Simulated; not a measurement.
# Ge2Rh2Tb, PBEsol +U: a self-consistent calculation at fixed positions

Program: an electronic-structure code (development build), plane waves with its own PAW datasets. The cell matches entry 1538021 of the Crystallography Open Database, at 1.042 times its volume per atom.

## Input

Lengths are in Å, energies in eV and positions fractional. Keys for the starting density, mixing and convergence are left out.

```yaml
crystal:
  lattice:
    - [-2.08741821, 2.08741821, 5.21094202]
    - [2.08741821, -2.08741821, 5.21094202]
    - [2.08741821, 2.08741821, -5.21094202]
  atoms:
    - { symbol: Ge, position: [0.38, 0.38, 0.0], spin: 0.0 }
    - { symbol: Ge, position: [0.62, 0.62, 0.0], spin: 0.0 }
    - { symbol: Rh, position: [0.75, 0.25, 0.5], spin: 1.0 }
    - { symbol: Rh, position: [0.25, 0.75, 0.5], spin: 1.0 }
    - { symbol: Tb, position: [0.0, 0.0, 0.0], spin: -6.0 }
kpoints:
  mp_grid: { grid: [5, 5, 6], shift: [0.0, 0.0, 0.0] }
magnetization:
  spin_polarized: true
scf:
  occupations: { method: fermi_dirac }
hamiltonian:
  pseudopotentials: { kind: paw }
  xc: pbesol
  hubbard:
    projectors: all-electron-ortho-atomic
    sites: [{ species: Tb, l: f, u_eff: 6.33 }]
basis:
  ecutwfc: 420
```

## Result

- Free energy: -31025.6952 eV per cell, -6205.1390 eV per atom (its zero depends on the PAW datasets)
- Energy extrapolated to zero smearing: -31025.6529 eV per cell
- Valence electrons: 81
- k-points at the start of the run: 76 (the crystal's symmetry wasn't imposed)
- Spin: collinear
- Total spin moment of the cell: about -6.2 μB

Electrons near each atom are the smooth valence density's integral over a sphere (radii in Å: Ge 1.40, Rh 1.40, Tb 1.40). The spheres may overlap, only waves up to 11 Å⁻¹ are summed, and the values aren't ionic charges. The spin moments are the program's own, from other spheres that don't overlap.

| Atom | Electrons | Spin moment, μB |
|---|---|---|
| Ge 1 | 13.36 | 0.01 |
| Ge 2 | 13.36 | 0.01 |
| Rh 3 | 16.42 | 0.00 |
| Rh 4 | 16.42 | 0.00 |
| Tb 5 | 16.63 | -6.09 |

Eigenvalues of the Hubbard occupation matrices (spin up; spin down):

- Tb 5 4f: 0.00 0.00 0.00 0.00 0.01 0.01 1.00; 1.00 1.00 1.00 1.00 1.00 1.00 1.00

Long-wave Fourier components of the smooth valence density, as its integral over the cell times exp(-iG·r), in electrons:

| h k l | d, Å | Re | Im |
|---|---|---|---|
| 1 1 -1 | 5.211 | -11.9 | 0.00 |
| 0 1 0 | 3.876 | -2.43 | 0.00 |
| 0 1 -1 | 3.876 | -2.43 | 0.00 |
| 1 0 0 | 3.876 | -2.43 | 0.00 |
| 1 0 -1 | 3.876 | -2.42 | 0.00 |
| 0 0 1 | 2.952 | 9.26 | 0.00 |
| 1 -1 0 | 2.952 | 9.26 | 0.00 |
| 1 2 -2 | 2.670 | 21.8 | 0.00 |
| 1 2 -1 | 2.670 | 21.8 | 0.00 |
| 2 1 -2 | 2.670 | 21.8 | 0.00 |
| 2 1 -1 | 2.670 | 21.8 | 0.00 |
| 2 2 -2 | 2.606 | 11.1 | 0.00 |
| 0 2 -1 | 2.568 | 29.5 | 0.00 |
| 1 1 0 | 2.568 | 29.5 | 0.00 |

This state isn't known to be the ground state. An open f shell has many self-consistent states, and a run often ends in a higher one.
